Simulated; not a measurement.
# C8Sc6Ir2, r2SCAN: a self-consistent calculation at fixed positions

Program: an electronic-structure code (development build), plane waves with its own PAW datasets. The cell is a slab in vacuum. It was generated, and needn't be a real material.

## Input

Lengths are in Å, energies in eV and positions fractional. Keys for the starting density, mixing and convergence are left out.

```yaml
crystal:
  lattice:
    - [5.586158, 0.0, 0.0]
    - [-1.222248, -8.253604, 0.0]
    - [0.0, 0.0, 20.0003489]
  atoms:
    - { symbol: C, position: [0.248119, 0.878405, 0.56713568] }
    - { symbol: C, position: [0.477522, 0.949231, 0.53466085] }
    - { symbol: C, position: [0.3932, 0.664661, 0.43089881] }
    - { symbol: C, position: [0.179831, 0.594034, 0.46391196] }
    - { symbol: C, position: [0.501115, 0.362719, 0.56513659] }
    - { symbol: C, position: [0.72385, 0.440998, 0.5326555] }
    - { symbol: C, position: [0.152233, 0.176831, 0.43517924] }
    - { symbol: C, position: [0.929054, 0.09908, 0.46707477] }
    - { symbol: Sc, position: [0.766409, 0.562278, 0.42499259] }
    - { symbol: Sc, position: [0.883571, 0.976582, 0.57500741] }
    - { symbol: Sc, position: [0.563019, 0.207712, 0.47539378] }
    - { symbol: Sc, position: [0.096724, 0.340884, 0.52424202] }
    - { symbol: Sc, position: [0.496811, 0.667057, 0.54779407] }
    - { symbol: Sc, position: [0.150343, 0.886401, 0.45024155] }
    - { symbol: Ir, position: [0.995227, 0.652702, 0.55341747] }
    - { symbol: Ir, position: [0.649207, 0.897859, 0.44460506] }
kpoints:
  mp_grid: { grid: [3, 2, 1], shift: [0.5, 0.0, 0.0] }
magnetization:
  spin_polarized: false
scf:
  occupations: { method: gaussian, width: 0.1853 }
  lower_state_search: "off"
hamiltonian:
  pseudopotentials: { kind: paw }
  xc: r2scan
efield:
  axis: 3
  dipole_correction: true
  amplitude: -0.067
basis:
  ecutwfc: 500
```

## Result

- Free energy: -38749.9516 eV per cell, -2421.8720 eV per atom (its zero depends on the PAW datasets)
- Energy extrapolated to zero smearing: -38749.8473 eV per cell
- Valence electrons: 132
- k-points at the start of the run: 4
- Spin: not polarised

Electrons near each atom are the smooth valence density's integral over a sphere (radii in Å: C 1.06, Sc 1.40, Ir 1.40). The spheres may overlap, only waves up to 11 Å⁻¹ are summed, and the values aren't ionic charges.

| Atom | Electrons |
|---|---|
| C 1 | 3.94 |
| C 2 | 4.01 |
| C 3 | 4.01 |
| C 4 | 4.09 |
| C 5 | 3.83 |
| C 6 | 4.04 |
| C 7 | 3.84 |
| C 8 | 4.07 |
| Sc 9 | 9.53 |
| Sc 10 | 9.57 |
| Sc 11 | 9.72 |
| Sc 12 | 9.69 |
| Sc 13 | 9.69 |
| Sc 14 | 9.70 |
| Ir 15 | 16.14 |
| Ir 16 | 16.14 |

Long-wave Fourier components of the smooth valence density, as its integral over the cell times exp(-iG·r), in electrons:

| h k l | d, Å | Re | Im |
|---|---|---|---|
| 0 0 1 | 20.000 | -123 | -0.40 |
| 0 0 2 | 10.000 | 97.9 | 0.65 |
| 0 1 0 | 8.254 | 4.06 | 24.1 |
| 0 1 1 | 7.630 | -4.23 | -25.0 |
| 0 1 -1 | 7.630 | -2.94 | -18.0 |
| 0 0 3 | 6.667 | -63.7 | -0.66 |
| 0 1 2 | 6.365 | 3.63 | 21.4 |
| 0 1 -2 | 6.365 | 0.97 | 6.98 |
| 1 0 0 | 5.526 | 5.13 | 10.4 |
| 1 0 1 | 5.326 | -1.97 | -3.78 |
| 1 0 -1 | 5.326 | -7.15 | -14.6 |
| 0 1 3 | 5.186 | -2.62 | -15.4 |
| 0 1 -3 | 5.186 | 1.53 | 6.86 |
| 0 0 4 | 5.000 | 28.1 | 0.41 |

This state isn't known to be the ground state.
